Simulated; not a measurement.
# DyC2NiLa2O2I2, a composed functional: a self-consistent calculation at fixed positions

Program: an electronic-structure code (development build), plane waves with its own PAW datasets. The cell is a stack of two films. It was generated, and needn't be a real material.

## Input

Lengths are in Å, energies in eV and positions fractional. Keys for the starting density, mixing and convergence are left out.

```yaml
crystal:
  lattice:
    - [3.763091, -0.065041, -0.117809]
    - [-0.06675, 3.812157, 0.018076]
    - [-0.440041, 0.06579, 14.490457]
  atoms:
    - { symbol: Dy, position: [0.301047, 0.500103, 0.157268] }
    - { symbol: C, position: [0.810649, 0.018686, 0.185802] }
    - { symbol: C, position: [0.798875, 0.50716, 0.03401] }
    - { symbol: Ni, position: [0.793218, 0.978913, 0.071887] }
    - { symbol: La, position: [0.285707, 0.289522, 0.899808] }
    - { symbol: La, position: [0.808953, 0.801203, 0.711203] }
    - { symbol: O, position: [0.318769, 0.79595, 0.801885] }
    - { symbol: O, position: [0.787166, 0.287201, 0.807281] }
    - { symbol: I, position: [0.296195, 0.276487, 0.565871] }
    - { symbol: I, position: [0.788642, 0.771256, 0.335227] }
kpoints:
  mp_grid: { grid: [5, 5, 2], shift: [0.5, 0.0, 0.5] }
magnetization:
  spin_polarized: false
scf:
  occupations: { method: fermi_dirac }
  lower_state_search: standard
hamiltonian:
  pseudopotentials: { kind: paw }
  xc: { exchange: r2scan, correlation: pbesol }
basis:
  ecutwfc: 500
```

## Result

- Free energy: -45753.0446 eV per cell, -4575.3045 eV per atom (its zero depends on the PAW datasets)
- Energy extrapolated to zero smearing: -45752.8834 eV per cell
- Valence electrons: 114
- k-points at the start of the run: 25
- Spin: not polarised

Electrons near each atom are the smooth valence density's integral over a sphere (radii in Å: Dy 1.40, C 1.06, Ni 1.38, La 1.40, O 0.95, I 1.40). The spheres may overlap, only waves up to 11 Å⁻¹ are summed, and the values aren't ionic charges.

| Atom | Electrons |
|---|---|
| Dy 1 | 17.81 |
| C 2 | 3.85 |
| C 3 | 3.67 |
| Ni 4 | 18.61 |
| La 5 | 8.32 |
| La 6 | 8.33 |
| O 7 | 5.81 |
| O 8 | 5.81 |
| I 9 | 15.19 |
| I 10 | 15.07 |

Long-wave Fourier components of the smooth valence density, as its integral over the cell times exp(-iG·r), in electrons:

| h k l | d, Å | Re | Im |
|---|---|---|---|
| 0 0 1 | 14.469 | 18.3 | -8.56 |
| 0 0 2 | 7.235 | -6.78 | -20.3 |
| 0 0 3 | 4.823 | -10.7 | -11.2 |
| 0 1 0 | 3.810 | 0.38 | 1.42 |
| 1 0 0 | 3.756 | 0.59 | 6.15 |
| 0 1 1 | 3.692 | 16.5 | 3.41 |
| 1 0 -1 | 3.691 | -7.94 | 11.1 |
| 0 1 -1 | 3.678 | -10.3 | -1.66 |
| 0 0 4 | 3.617 | -18.2 | -27.5 |
| 1 0 1 | 3.583 | 12.4 | 5.80 |
| 1 0 -2 | 3.421 | 9.02 | -6.02 |
| 0 1 2 | 3.382 | -3.68 | -15.4 |
| 0 1 -2 | 3.361 | 15.4 | -18.1 |
| 1 0 2 | 3.253 | -9.58 | -1.07 |

This state isn't known to be the ground state.
